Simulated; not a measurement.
# PdCl3Rb, r2SCAN: a self-consistent calculation at fixed positions

Program: an electronic-structure code (development build), plane waves with its own PAW datasets. The cell is a known structure type with other elements put in, at an estimated volume. It was generated, and needn't be a real material.

## Input

Lengths are in Å, energies in eV and positions fractional. Keys for the starting density, mixing and convergence are left out.

```yaml
crystal:
  lattice:
    - [5.18539297, 0.0, 0.0]
    - [0.0, 5.18539297, 0.0]
    - [0.0, 0.0, 5.18539297]
  atoms:
    - { symbol: Pd, position: [0.0, 0.0, 0.0], spin: 1.0 }
    - { symbol: Cl, position: [0.5, 0.0, 0.0] }
    - { symbol: Cl, position: [0.0, 0.5, 0.0] }
    - { symbol: Cl, position: [0.0, 0.0, 0.5] }
    - { symbol: Rb, position: [0.5, 0.5, 0.5] }
kpoints:
  mp_grid: { grid: [4, 4, 4], shift: [0.0, 0.0, 0.0] }
magnetization:
  spin_polarized: true
scf:
  occupations: { method: fermi_dirac, width: 0.0559 }
  lower_state_search: "off"
hamiltonian:
  pseudopotentials: { kind: paw }
  xc: r2scan
basis:
  ecutwfc: 500
```

## Result

- Free energy: -13520.6398 eV per cell, -2704.1280 eV per atom (its zero depends on the PAW datasets)
- Valence electrons: 48
- Spin: collinear
- Total spin moment of the cell: about 0.6 μB

Electrons near each atom are the smooth valence density's integral over a sphere (radii in Å: Pd 1.40, Cl 1.28, Rb 1.40). The spheres may overlap, only waves up to 11 Å⁻¹ are summed, and the values aren't ionic charges. The spin moments are the program's own, from other spheres that don't overlap.

| Atom | Electrons | Spin moment, μB |
|---|---|---|
| Pd 1 | 16.90 | 0.43 |
| Cl 2 | 6.17 | 0.05 |
| Cl 3 | 6.17 | 0.05 |
| Cl 4 | 6.17 | 0.05 |
| Rb 5 | 7.43 | 0.00 |

Long-wave Fourier components of the smooth valence density, as its integral over the cell times exp(-iG·r), in electrons:

| h k l | d, Å | Re | Im |
|---|---|---|---|
| 0 0 1 | 5.185 | 14.2 | 0.00 |
| 0 1 0 | 5.185 | 14.2 | 0.00 |
| 1 0 0 | 5.185 | 14.2 | 0.00 |
| 0 1 1 | 3.667 | 13.8 | 0.00 |
| 0 1 -1 | 3.667 | 13.8 | 0.00 |
| 1 0 1 | 3.667 | 13.8 | 0.00 |
| 1 0 -1 | 3.667 | 13.8 | 0.00 |
| 1 1 0 | 3.667 | 13.8 | 0.00 |
| 1 -1 0 | 3.667 | 13.8 | 0.00 |
| 1 1 1 | 2.994 | -3.05 | 0.00 |
| 1 1 -1 | 2.994 | -3.05 | 0.00 |
| 1 -1 1 | 2.994 | -3.05 | 0.00 |
| 1 -1 -1 | 2.994 | -3.05 | 0.00 |
| 0 0 2 | 2.593 | 21.7 | 0.00 |

This state isn't known to be the ground state.
